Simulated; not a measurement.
# KMgF2Cl, r2SCAN: a self-consistent calculation at fixed positions

Program: an electronic-structure code (development build), plane waves with its own PAW datasets. The cell is a crystal's, with a point defect. It was generated, and needn't be a real material.

## Input

Lengths are in Å, energies in eV and positions fractional. Keys for the starting density, mixing and convergence are left out.

```yaml
crystal:
  lattice:
    - [4.17317, -0.000267, 0.043354]
    - [-0.000267, 4.201674, 0.024141]
    - [0.043354, 0.024141, 4.224437]
  atoms:
    - { symbol: K, position: [0.524171, 0.488557, 0.50334] }
    - { symbol: Mg, position: [0.991093, 0.007622, 0.00146] }
    - { symbol: F, position: [0.503355, 0.951103, 0.010376] }
    - { symbol: Cl, position: [0.001599, 0.487517, 0.002951] }
    - { symbol: F, position: [0.008545, 0.022983, 0.502014] }
kpoints:
  mp_grid: { grid: [4, 4, 4], shift: [0.0, 0.0, 0.0] }
magnetization:
  spin_polarized: false
scf:
  occupations: { method: fermi_dirac, width: 0.0537 }
  lower_state_search: "off"
hamiltonian:
  pseudopotentials: { kind: paw }
  xc: r2scan
basis:
  ecutwfc: 500
```

## Result

- Free energy: -6180.0043 eV per cell, -1236.0009 eV per atom (its zero depends on the PAW datasets)
- Energy extrapolated to zero smearing: -6180.0043 eV per cell
- Valence electrons: 40
- k-points at the start of the run: 36
- Spin: not polarised

Electrons near each atom are the smooth valence density's integral over a sphere (radii in Å: K 1.40, Mg 1.40, F 0.96, Cl 1.28). The spheres may overlap, only waves up to 11 Å⁻¹ are summed, and the values aren't ionic charges.

| Atom | Electrons |
|---|---|
| K 1 | 7.87 |
| Mg 2 | 9.88 |
| F 3 | 6.76 |
| Cl 4 | 6.53 |
| F 5 | 6.75 |

Long-wave Fourier components of the smooth valence density, as its integral over the cell times exp(-iG·r), in electrons:

| h k l | d, Å | Re | Im |
|---|---|---|---|
| 0 0 1 | 4.224 | 6.59 | -0.36 |
| 0 1 0 | 4.202 | 8.83 | -0.26 |
| 1 0 0 | 4.173 | 6.63 | 1.16 |
| 1 0 1 | 2.999 | 4.54 | 0.23 |
| 0 1 1 | 2.996 | 8.41 | 1.81 |
| 0 1 -1 | 2.962 | 8.15 | 2.56 |
| 1 -1 0 | 2.961 | 8.61 | 2.24 |
| 1 1 0 | 2.960 | 8.59 | -3.25 |
| 1 0 -1 | 2.938 | 4.41 | -0.17 |
| 1 1 1 | 2.450 | -9.61 | 0.21 |
| 1 -1 1 | 2.432 | -9.25 | 3.35 |
| 1 -1 -1 | 2.417 | -9.40 | 2.48 |
| 1 1 -1 | 2.399 | -9.13 | -0.65 |
| 0 0 2 | 2.112 | 19.5 | -0.97 |

This state isn't known to be the ground state.
